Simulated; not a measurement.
# Pb2I2F2, Hartree-Fock: a self-consistent calculation at fixed positions

Program: an electronic-structure code (development build), plane waves with its own PAW datasets. The cell matches entry 2200401 of the Crystallography Open Database, at 1.041 times its volume per atom.

## Input

Lengths are in Å, energies in eV and positions fractional. Keys for the starting density, mixing and convergence are left out.

```yaml
crystal:
  lattice:
    - [4.294161, 0.0, 0.0]
    - [0.0, 4.294161, 0.0]
    - [0.0, 0.0, 8.917878]
  atoms:
    - { symbol: Pb, position: [0.25, 0.25, 0.16392] }
    - { symbol: Pb, position: [0.75, 0.75, 0.83608] }
    - { symbol: I, position: [0.25, 0.25, 0.66297] }
    - { symbol: I, position: [0.75, 0.75, 0.33703] }
    - { symbol: F, position: [0.75, 0.25, 0.0] }
    - { symbol: F, position: [0.25, 0.75, 0.0] }
kpoints:
  mp_grid: { grid: [3, 3, 1], shift: [0, 0, 0] }
magnetization:
  spin_polarized: false
scf:
  occupations: { method: fermi_dirac, width: 0.0845 }
hamiltonian:
  pseudopotentials: { kind: paw }
  xc: hf
basis:
  ecutwfc: 420
```

## Result

The hybrid ran on the mesh above. Its free energy and density were then corrected to a 4×4×2 mesh, by adding the change that a PBE run showed between the two meshes.

- Free energy: -40047.2233 eV per cell, -6674.5372 eV per atom (its zero depends on the PAW datasets)
- Valence electrons: 76
- k-points at the start of the run: 3
- Spin: not polarised

Electrons near each atom are the smooth valence density's integral over a sphere (radii in Å: Pb 1.40, I 1.40, F 0.96). The spheres may overlap, only waves up to 11 Å⁻¹ are summed, and the values aren't ionic charges.

| Atom | Electrons |
|---|---|
| Pb 1 | 11.61 |
| Pb 2 | 11.61 |
| I 3 | 15.14 |
| I 4 | 15.14 |
| F 5 | 6.82 |
| F 6 | 6.82 |

Long-wave Fourier components of the smooth valence density, as its integral over the cell times exp(-iG·r), in electrons:

| h k l | d, Å | Re | Im |
|---|---|---|---|
| 0 0 1 | 8.918 | 10.2 | 0.00 |
| 0 0 2 | 4.459 | -8.72 | 0.00 |
| 0 1 1 | 3.869 | 5.32 | 0.00 |
| 0 1 -1 | 3.869 | -5.32 | 0.00 |
| 1 0 1 | 3.869 | 5.32 | 0.00 |
| 1 0 -1 | 3.869 | -5.32 | 0.00 |
| 0 1 2 | 3.093 | -31.9 | 0.00 |
| 0 1 -2 | 3.093 | 31.9 | 0.00 |
| 1 0 2 | 3.093 | -31.9 | 0.00 |
| 1 0 -2 | 3.093 | 31.9 | 0.00 |
| 1 1 0 | 3.036 | -24.1 | 0.00 |
| 1 -1 0 | 3.036 | 24.1 | 0.00 |
| 0 0 3 | 2.973 | 16.3 | 0.00 |
| 1 1 1 | 2.874 | 13.7 | 0.00 |

This state isn't known to be the ground state.
